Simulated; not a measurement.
# Ga2Pt2Mn2, PBE0: a self-consistent calculation at fixed positions

Program: an electronic-structure code (development build), plane waves with its own PAW datasets. The cell matches entry 1523336 of the Crystallography Open Database, at 1.041 times its volume per atom.

## Input

Lengths are in Å, energies in eV and positions fractional. Keys for the starting density, mixing and convergence are left out.

```yaml
crystal:
  lattice:
    - [4.386563, 0.0, 0.0]
    - [-2.193282, 3.798877, 0.0]
    - [0.0, 0.0, 5.65145]
  atoms:
    - { symbol: Ga, position: [0.3333, 0.6667, 0.75] }
    - { symbol: Ga, position: [0.6666, 0.3333, 0.25] }
    - { symbol: Pt, position: [0.3333, 0.6667, 0.25] }
    - { symbol: Pt, position: [0.6666, 0.3333, 0.75] }
    - { symbol: Mn, position: [0.0, 0.0, 0.0] }
    - { symbol: Mn, position: [0.0, 0.0, 0.5] }
kpoints:
  mp_grid: { grid: [3, 3, 2], shift: [0, 0, 0] }
magnetization:
  spin_polarized: false
scf:
  occupations: { method: fermi_dirac }
hamiltonian:
  pseudopotentials: { kind: paw }
  xc: pbe0
basis:
  ecutwfc: 420
```

## Result

The hybrid ran on the mesh above. Its free energy and density were then corrected to a 5×5×3 mesh, by adding the change that a PBE run showed between the two meshes.

- Free energy: -40404.8306 eV per cell, -6734.1384 eV per atom (its zero depends on the PAW datasets)
- Valence electrons: 92
- k-points at the start of the run: 8
- Spin: not polarised

Electrons near each atom are the smooth valence density's integral over a sphere (radii in Å: Ga 1.40, Pt 1.40, Mn 1.40). The spheres may overlap, only waves up to 11 Å⁻¹ are summed, and the values aren't ionic charges.

| Atom | Electrons |
|---|---|
| Ga 1 | 12.21 |
| Ga 2 | 12.21 |
| Pt 3 | 17.08 |
| Pt 4 | 17.08 |
| Mn 5 | 14.12 |
| Mn 6 | 14.12 |

Long-wave Fourier components of the smooth valence density, as its integral over the cell times exp(-iG·r), in electrons:

| h k l | d, Å | Re | Im |
|---|---|---|---|
| 0 1 0 | 3.799 | 0.35 | 0.00 |
| 1 0 0 | 3.799 | 0.34 | -0.01 |
| 1 -1 0 | 3.799 | 0.34 | -0.01 |
| 0 1 1 | 3.153 | 3.59 | 0.00 |
| 0 1 -1 | 3.153 | -3.59 | 0.00 |
| 1 0 1 | 3.153 | -3.59 | 0.00 |
| 1 0 -1 | 3.153 | 3.59 | 0.00 |
| 1 -1 1 | 3.153 | 3.59 | 0.00 |
| 1 -1 -1 | 3.153 | -3.59 | 0.00 |
| 0 0 2 | 2.826 | -18.2 | 0.00 |
| 0 1 2 | 2.267 | 32.1 | 0.00 |
| 0 1 -2 | 2.267 | 32.1 | 0.00 |
| 1 0 2 | 2.267 | 32.2 | 0.00 |
| 1 0 -2 | 2.267 | 32.2 | 0.00 |

This state isn't known to be the ground state.
